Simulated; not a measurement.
# AuS4, PBE: a self-consistent calculation at fixed positions

Program: an electronic-structure code (development build), plane waves with its own PAW datasets. The system is an isolated atom, molecule or cluster in a periodic box.

## Input

Lengths are in Å, energies in eV and positions fractional. Keys for the starting density, mixing and convergence are left out.

```yaml
crystal:
  lattice:
    - [11.702575, 0.0, 0.0]
    - [0.0, 11.797163, 0.0]
    - [0.0, 0.0, 11.457383]
  atoms:
    - { symbol: Au, position: [0.505474143, 0.493460699, 0.494888753] }
    - { symbol: S, position: [0.586504424, 0.620649409, 0.587146061] }
    - { symbol: S, position: [0.617583228, 0.409185998, 0.396805027] }
    - { symbol: S, position: [0.382416772, 0.568853448, 0.390600632] }
    - { symbol: S, position: [0.425594886, 0.379350591, 0.609399368] }
kpoints:
  mp_grid: { grid: [1, 1, 1], shift: [0.0, 0.0, 0.0] }
magnetization:
  spin_polarized: false
scf:
  occupations: { method: fermi_dirac }
  lower_state_search: "off"
hamiltonian:
  pseudopotentials: { kind: paw }
  xc: pbe
basis:
  ecutwfc: 420
```

## Result

- Free energy: -16749.1274 eV per cell, -3349.8255 eV per atom (its zero depends on the PAW datasets)
- Energy extrapolated to zero smearing: -16749.0003 eV per cell
- Valence electrons: 43
- k-points at the start of the run: 1
- Spin: not polarised

Electrons near each atom are the smooth valence density's integral over a sphere (radii in Å: Au 1.40, S 1.32). The spheres may overlap, only waves up to 11 Å⁻¹ are summed, and the values aren't ionic charges.

| Atom | Electrons |
|---|---|
| Au 1 | 18.95 |
| S 2 | 5.40 |
| S 3 | 5.58 |
| S 4 | 5.39 |
| S 5 | 5.33 |

Long-wave Fourier components of the smooth valence density, as its integral over the cell times exp(-iG·r), in electrons:

| h k l | d, Å | Re | Im |
|---|---|---|---|
| 0 1 0 | 11.797 | -36.4 | -1.43 |
| 1 0 0 | 11.703 | -36.5 | 0.98 |
| 0 0 1 | 11.457 | -36.3 | -1.04 |
| 1 1 0 | 8.308 | 31.2 | 0.71 |
| 1 -1 0 | 8.308 | 31.4 | -1.94 |
| 0 1 1 | 8.219 | 31.2 | 2.83 |
| 0 1 -1 | 8.219 | 31.1 | -0.85 |
| 1 0 1 | 8.187 | 31.3 | -1.11 |
| 1 0 -1 | 8.187 | 31.3 | -1.22 |
| 1 1 1 | 6.726 | -27.0 | -4.87 |
| 1 1 -1 | 6.726 | -27.0 | 4.59 |
| 1 -1 1 | 6.726 | -27.0 | 4.74 |
| 1 -1 -1 | 6.726 | -27.7 | -1.24 |
| 0 2 0 | 5.899 | 22.0 | 2.05 |

This state isn't known to be the ground state.
